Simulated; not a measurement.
# N8, a composed functional: a self-consistent calculation at fixed positions

Program: an electronic-structure code (development build), plane waves with its own PAW datasets. The cell matches entry 9008571 of the Crystallography Open Database, at 1.000 times its volume per atom.

## Input

Lengths are in Å, energies in eV and positions fractional. Keys for the starting density, mixing and convergence are left out.

```yaml
crystal:
  lattice:
    - [5.644, 0.0, 0.0]
    - [0.0, 5.644, 0.0]
    - [0.0, 0.0, 5.644]
  atoms:
    - { symbol: "N", position: [0.054, 0.054, 0.054] }
    - { symbol: "N", position: [0.446, 0.946, 0.554] }
    - { symbol: "N", position: [0.554, 0.446, 0.946] }
    - { symbol: "N", position: [0.946, 0.554, 0.446] }
    - { symbol: "N", position: [0.946, 0.946, 0.946] }
    - { symbol: "N", position: [0.554, 0.054, 0.446] }
    - { symbol: "N", position: [0.446, 0.554, 0.054] }
    - { symbol: "N", position: [0.054, 0.446, 0.554] }
kpoints:
  mp_grid: { grid: [3, 3, 3], shift: [0.5, 0.5, 0.5] }
magnetization:
  spin_polarized: false
scf:
  occupations: { method: fermi_dirac }
  lower_state_search: "off"
hamiltonian:
  pseudopotentials: { kind: paw }
  xc: { exchange: r2scan, correlation: pbesol }
basis:
  ecutwfc: 500
```

## Result

- Free energy: -3086.6115 eV per cell, -385.8264 eV per atom (its zero depends on the PAW datasets)
- Energy extrapolated to zero smearing: -3086.6115 eV per cell
- Valence electrons: 40
- k-points at the start of the run: 4
- Spin: not polarised

Electrons near each atom are the smooth valence density's integral over a sphere (radii in Å: N 1.02). The spheres may overlap, only waves up to 11 Å⁻¹ are summed, and the values aren't ionic charges.

| Atom | Electrons |
|---|---|
| N 1 | 5.72 |
| N 2 | 5.72 |
| N 3 | 5.72 |
| N 4 | 5.72 |
| N 5 | 5.72 |
| N 6 | 5.72 |
| N 7 | 5.72 |
| N 8 | 5.72 |

Long-wave Fourier components of the smooth valence density, as its integral over the cell times exp(-iG·r), in electrons:

| h k l | d, Å | Re | Im |
|---|---|---|---|
| 1 1 1 | 3.259 | 23.1 | 0.00 |
| 1 1 -1 | 3.259 | 23.1 | 0.00 |
| 1 -1 1 | 3.259 | 23.1 | 0.00 |
| 1 -1 -1 | 3.259 | 23.1 | 0.00 |
| 0 0 2 | 2.822 | 19.0 | 0.00 |
| 0 2 0 | 2.822 | 19.0 | 0.00 |
| 2 0 0 | 2.822 | 19.0 | 0.00 |
| 0 2 1 | 2.524 | -5.00 | 0.00 |
| 0 2 -1 | 2.524 | 5.00 | 0.00 |
| 1 0 2 | 2.524 | -5.00 | 0.00 |
| 1 0 -2 | 2.524 | 5.00 | 0.00 |
| 2 1 0 | 2.524 | -5.00 | 0.00 |
| 2 -1 0 | 2.524 | 5.00 | 0.00 |
| 1 1 2 | 2.304 | -4.13 | 0.00 |

This state isn't known to be the ground state.
